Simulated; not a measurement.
# Pr2Pb6, PBE: a self-consistent calculation at fixed positions

Program: an electronic-structure code (development build), plane waves with its own PAW datasets. The cell matches entry 1539056 of the Crystallography Open Database, at 1.017 times its volume per atom.

## Input

Lengths are in Å, energies in eV and positions fractional. Keys for the starting density, mixing and convergence are left out.

```yaml
crystal:
  lattice:
    - [4.89485747, 0.0, 0.0]
    - [0.0, 9.78971494, 0.0]
    - [0.0, 0.0, 4.89485747]
  atoms:
    - { symbol: Pr, position: [0.0, 0.0, 0.0], spin: 2.0 }
    - { symbol: Pr, position: [0.0, 0.5, 0.0], spin: -2.0 }
    - { symbol: Pb, position: [0.0, 0.25, 0.5], spin: 0.0 }
    - { symbol: Pb, position: [0.0, 0.75, 0.5], spin: 0.0 }
    - { symbol: Pb, position: [0.5, 0.0, 0.5], spin: 0.0 }
    - { symbol: Pb, position: [0.5, 0.5, 0.5], spin: 0.0 }
    - { symbol: Pb, position: [0.5, 0.25, 0.0], spin: 0.0 }
    - { symbol: Pb, position: [0.5, 0.75, 0.0], spin: 0.0 }
kpoints:
  mp_grid: { grid: [4, 2, 4], shift: [0.0, 0.5, 0.0] }
magnetization:
  spin_polarized: true
scf:
  occupations: { method: fermi_dirac }
hamiltonian:
  pseudopotentials: { kind: paw }
  xc: pbe
basis:
  ecutwfc: 420
```

## Result

- Free energy: -85311.0059 eV per cell, -10663.8757 eV per atom (its zero depends on the PAW datasets)
- Energy extrapolated to zero smearing: -85310.8411 eV per cell
- Valence electrons: 110
- k-points at the start of the run: 16 (the crystal's symmetry wasn't imposed)
- Spin: collinear
- Total spin moment of the cell: about 0.0 μB

Electrons near each atom are the smooth valence density's integral over a sphere (radii in Å: Pr 1.40, Pb 1.40). The spheres may overlap, only waves up to 11 Å⁻¹ are summed, and the values aren't ionic charges. The spin moments are the program's own, from other spheres that don't overlap.

| Atom | Electrons | Spin moment, μB |
|---|---|---|
| Pr 1 | 10.45 | 2.31 |
| Pr 2 | 10.45 | -2.31 |
| Pb 3 | 12.05 | 0.00 |
| Pb 4 | 12.05 | 0.00 |
| Pb 5 | 12.05 | 0.01 |
| Pb 6 | 12.05 | -0.01 |
| Pb 7 | 12.05 | 0.00 |
| Pb 8 | 12.05 | 0.00 |

Long-wave Fourier components of the smooth valence density, as its integral over the cell times exp(-iG·r), in electrons:

| h k l | d, Å | Re | Im |
|---|---|---|---|
| 0 0 1 | 4.895 | -3.27 | 0.00 |
| 0 2 0 | 4.895 | -3.28 | 0.00 |
| 1 0 0 | 4.895 | -3.28 | 0.00 |
| 0 2 1 | 3.461 | -3.80 | 0.00 |
| 0 2 -1 | 3.461 | -3.80 | 0.00 |
| 1 0 1 | 3.461 | -3.80 | 0.00 |
| 1 0 -1 | 3.461 | -3.80 | 0.00 |
| 1 2 0 | 3.461 | -3.80 | 0.00 |
| 1 -2 0 | 3.461 | -3.80 | 0.00 |
| 1 2 1 | 2.826 | 52.2 | 0.00 |
| 1 2 -1 | 2.826 | 52.2 | 0.00 |
| 1 -2 1 | 2.826 | 52.2 | 0.00 |
| 1 -2 -1 | 2.826 | 52.2 | 0.00 |
| 0 0 2 | 2.447 | 43.0 | 0.00 |

This state isn't known to be the ground state. An open f shell has many self-consistent states, and a run often ends in a higher one.
